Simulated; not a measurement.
# Ag3Nb, r2SCAN: a self-consistent calculation at fixed positions

Program: an electronic-structure code (development build), plane waves with its own PAW datasets. The cell is a known structure type with other elements put in, at an estimated volume. It was generated, and needn't be a real material.

## Input

Lengths are in Å, energies in eV and positions fractional. Keys for the starting density, mixing and convergence are left out.

```yaml
crystal:
  lattice:
    - [4.190129, 0.0, 0.0]
    - [0.0, 4.190129, 0.0]
    - [0.0, 0.0, 4.190129]
  atoms:
    - { symbol: Ag, position: [0.0, 0.5, 0.5] }
    - { symbol: Ag, position: [0.5, 0.0, 0.5] }
    - { symbol: Ag, position: [0.5, 0.5, 0.0] }
    - { symbol: Nb, position: [0.0, 0.0, 0.0] }
kpoints:
  mp_grid: { grid: [4, 4, 4], shift: [0.0, 0.0, 0.0] }
magnetization:
  spin_polarized: false
scf:
  occupations: { method: fermi_dirac }
  lower_state_search: "off"
hamiltonian:
  pseudopotentials: { kind: paw }
  xc: r2scan
basis:
  ecutwfc: 500
```

## Result

- Free energy: -27373.0850 eV per cell, -6843.2712 eV per atom (its zero depends on the PAW datasets)
- Energy extrapolated to zero smearing: -27372.9773 eV per cell
- Valence electrons: 70
- k-points at the start of the run: 10
- Spin: not polarised

Electrons near each atom are the smooth valence density's integral over a sphere (radii in Å: Ag 1.40, Nb 1.40). The spheres may overlap, only waves up to 11 Å⁻¹ are summed, and the values aren't ionic charges.

| Atom | Electrons |
|---|---|
| Ag 1 | 18.16 |
| Ag 2 | 18.16 |
| Ag 3 | 18.16 |
| Nb 4 | 10.99 |

Long-wave Fourier components of the smooth valence density, as its integral over the cell times exp(-iG·r), in electrons:

| h k l | d, Å | Re | Im |
|---|---|---|---|
| 0 0 1 | 4.190 | -6.28 | 0.00 |
| 0 1 0 | 4.190 | -6.28 | 0.00 |
| 1 0 0 | 4.190 | -6.28 | 0.00 |
| 0 1 1 | 2.963 | -5.96 | 0.00 |
| 0 1 -1 | 2.963 | -5.96 | 0.00 |
| 1 0 1 | 2.963 | -5.96 | 0.00 |
| 1 0 -1 | 2.963 | -5.96 | 0.00 |
| 1 1 0 | 2.963 | -5.96 | 0.00 |
| 1 -1 0 | 2.963 | -5.96 | 0.00 |
| 1 1 1 | 2.419 | 36.4 | 0.00 |
| 1 1 -1 | 2.419 | 36.4 | 0.00 |
| 1 -1 1 | 2.419 | 36.4 | 0.00 |
| 1 -1 -1 | 2.419 | 36.4 | 0.00 |
| 0 0 2 | 2.095 | 30.7 | 0.00 |

This state isn't known to be the ground state.
